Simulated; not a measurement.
# H2Cl2, PBE: a self-consistent calculation at fixed positions

Program: an electronic-structure code (development build), plane waves with its own PAW datasets. The cell is strained, with displaced atoms. It was generated, and needn't be a real material.

## Input

Lengths are in Å, energies in eV and positions fractional. Keys for the starting density, mixing and convergence are left out.

```yaml
crystal:
  lattice:
    - [-2.744546, 0.000872, 2.92844]
    - [2.805784, -0.059949, 2.989679]
    - [-0.060821, 5.479447, -0.059078]
  atoms:
    - { symbol: H, position: [0.957516, 0.015324, 0.989368] }
    - { symbol: H, position: [0.497174, 0.520449, 0.452848] }
    - { symbol: Cl, position: [0.975484, 0.062316, 0.489769] }
    - { symbol: Cl, position: [0.481432, 0.515254, 0.991074] }
kpoints:
  mp_grid: { grid: [5, 5, 4], shift: [0.5, 0.5, 0.5] }
magnetization:
  spin_polarized: false
scf:
  occupations: { method: gaussian, width: 0.0181 }
  lower_state_search: "off"
hamiltonian:
  pseudopotentials: { kind: paw }
  xc: pbe
basis:
  ecutwfc: 420
```

## Result

- Free energy: -2185.8472 eV per cell, -546.4618 eV per atom (its zero depends on the PAW datasets)
- Energy extrapolated to zero smearing: -2185.8472 eV per cell
- Valence electrons: 16
- k-points at the start of the run: 50
- Spin: not polarised

Electrons near each atom are the smooth valence density's integral over a sphere (radii in Å: H 0.66, Cl 1.28). The spheres may overlap, only waves up to 11 Å⁻¹ are summed, and the values aren't ionic charges.

| Atom | Electrons |
|---|---|
| H 1 | 0.30 |
| H 2 | 0.30 |
| Cl 3 | 5.92 |
| Cl 4 | 5.92 |

Long-wave Fourier components of the smooth valence density, as its integral over the cell times exp(-iG·r), in electrons:

| h k l | d, Å | Re | Im |
|---|---|---|---|
| 0 0 1 | 5.478 | 0.03 | -0.23 |
| 0 1 0 | 4.090 | -0.34 | -1.37 |
| 1 0 0 | 4.005 | -0.04 | 0.34 |
| 0 1 -1 | 3.326 | -6.52 | 2.05 |
| 1 0 1 | 3.236 | -6.59 | -1.17 |
| 0 1 1 | 3.231 | -6.48 | 1.48 |
| 1 0 -1 | 3.230 | -6.68 | -0.63 |
| 1 1 0 | 2.958 | 7.34 | -0.68 |
| 1 -1 0 | 2.774 | 6.25 | 2.38 |
| 0 0 2 | 2.739 | 6.54 | 0.99 |
| 1 1 -1 | 2.625 | 0.15 | 0.91 |
| 1 1 1 | 2.581 | 0.03 | 0.64 |
| 1 -1 1 | 2.497 | 0.35 | -0.77 |
| 1 -1 -1 | 2.454 | 0.22 | -0.55 |

This state isn't known to be the ground state.
